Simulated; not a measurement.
# ZnPtC6N6, a composed functional: a self-consistent calculation at fixed positions

Program: an electronic-structure code (development build), plane waves with its own PAW datasets. The cell is strained, with displaced atoms. It was generated, and needn't be a real material.

## Input

Lengths are in Å, energies in eV and positions fractional. Keys for the starting density, mixing and convergence are left out.

```yaml
crystal:
  lattice:
    - [-0.08483708, 5.54618713, 5.40377937]
    - [5.46002084, -0.11429569, 5.43323798]
    - [5.39403064, 5.50965552, -0.04830548]
  atoms:
    - { symbol: Zn, position: [0.49612375, 0.50113118, 0.51089582] }
    - { symbol: Pt, position: [0.00047401, 0.99488526, 0.00015887] }
    - { symbol: C, position: [0.20576887, 0.1861891, 0.7948418] }
    - { symbol: C, position: [0.79955642, 0.80393066, 0.18854252] }
    - { symbol: C, position: [0.79844674, 0.20484398, 0.18580387] }
    - { symbol: C, position: [0.20312302, 0.81001632, 0.79332635] }
    - { symbol: C, position: [0.18471199, 0.80546353, 0.20508065] }
    - { symbol: C, position: [0.80129791, 0.1911808, 0.81617009] }
    - { symbol: "N", position: [0.3040055, 0.28628957, 0.70463385] }
    - { symbol: "N", position: [0.70906568, 0.70558193, 0.27942442] }
    - { symbol: "N", position: [0.70103881, 0.29237432, 0.3047789] }
    - { symbol: "N", position: [0.29775777, 0.71077614, 0.68836456] }
    - { symbol: "N", position: [0.29707, 0.70444893, 0.29968339] }
    - { symbol: "N", position: [0.71078786, 0.29242592, 0.70649003] }
kpoints:
  mp_grid: { grid: [3, 3, 3], shift: [0.0, 0.5, 0.0] }
magnetization:
  spin_polarized: false
scf:
  occupations: { method: gaussian, width: 0.0247 }
  lower_state_search: "off"
hamiltonian:
  pseudopotentials: { kind: paw }
  xc:
    exchange: { pbe: { weight: 1.0, kappa: 0.801, mu: 0.1745 } }
    correlation: { pbe: { weight: 1.0, beta: 0.0318 } }
basis:
  ecutwfc: 420
```

## Result

- Free energy: -19583.0638 eV per cell, -1398.7903 eV per atom (its zero depends on the PAW datasets)
- Energy extrapolated to zero smearing: -19583.0638 eV per cell
- Valence electrons: 84
- k-points at the start of the run: 14
- Spin: not polarised

Electrons near each atom are the smooth valence density's integral over a sphere (radii in Å: Zn 1.40, Pt 1.40, C 1.06, N 1.02). The spheres may overlap, only waves up to 11 Å⁻¹ are summed, and the values aren't ionic charges.

| Atom | Electrons |
|---|---|
| Zn 1 | 11.04 |
| Pt 2 | 17.13 |
| C 3 | 4.89 |
| C 4 | 5.14 |
| C 5 | 4.66 |
| C 6 | 4.73 |
| C 7 | 4.56 |
| C 8 | 4.73 |
| N 9 | 5.51 |
| N 10 | 5.65 |
| N 11 | 5.35 |
| N 12 | 5.42 |
| N 13 | 5.29 |
| N 14 | 5.39 |

Long-wave Fourier components of the smooth valence density, as its integral over the cell times exp(-iG·r), in electrons:

| h k l | d, Å | Re | Im |
|---|---|---|---|
| 0 1 0 | 6.428 | 5.01 | 0.53 |
| 1 0 0 | 6.383 | 3.59 | -0.06 |
| 0 0 1 | 6.328 | 3.80 | 0.65 |
| 1 1 1 | 6.254 | 3.71 | 1.06 |
| 1 0 1 | 5.583 | 44.2 | 0.87 |
| 0 1 1 | 5.468 | 44.0 | 0.29 |
| 1 1 0 | 5.442 | 43.6 | 0.49 |
| 1 -1 0 | 3.961 | 13.8 | -1.15 |
| 0 1 -1 | 3.925 | 13.6 | -0.12 |
| 2 1 1 | 3.870 | 13.9 | 0.37 |
| 1 0 -1 | 3.865 | 13.7 | 2.74 |
| 1 1 2 | 3.854 | 14.5 | 0.69 |
| 1 2 1 | 3.850 | 13.9 | -0.68 |
| 1 -1 1 | 3.390 | 4.71 | -0.17 |

This state isn't known to be the ground state.
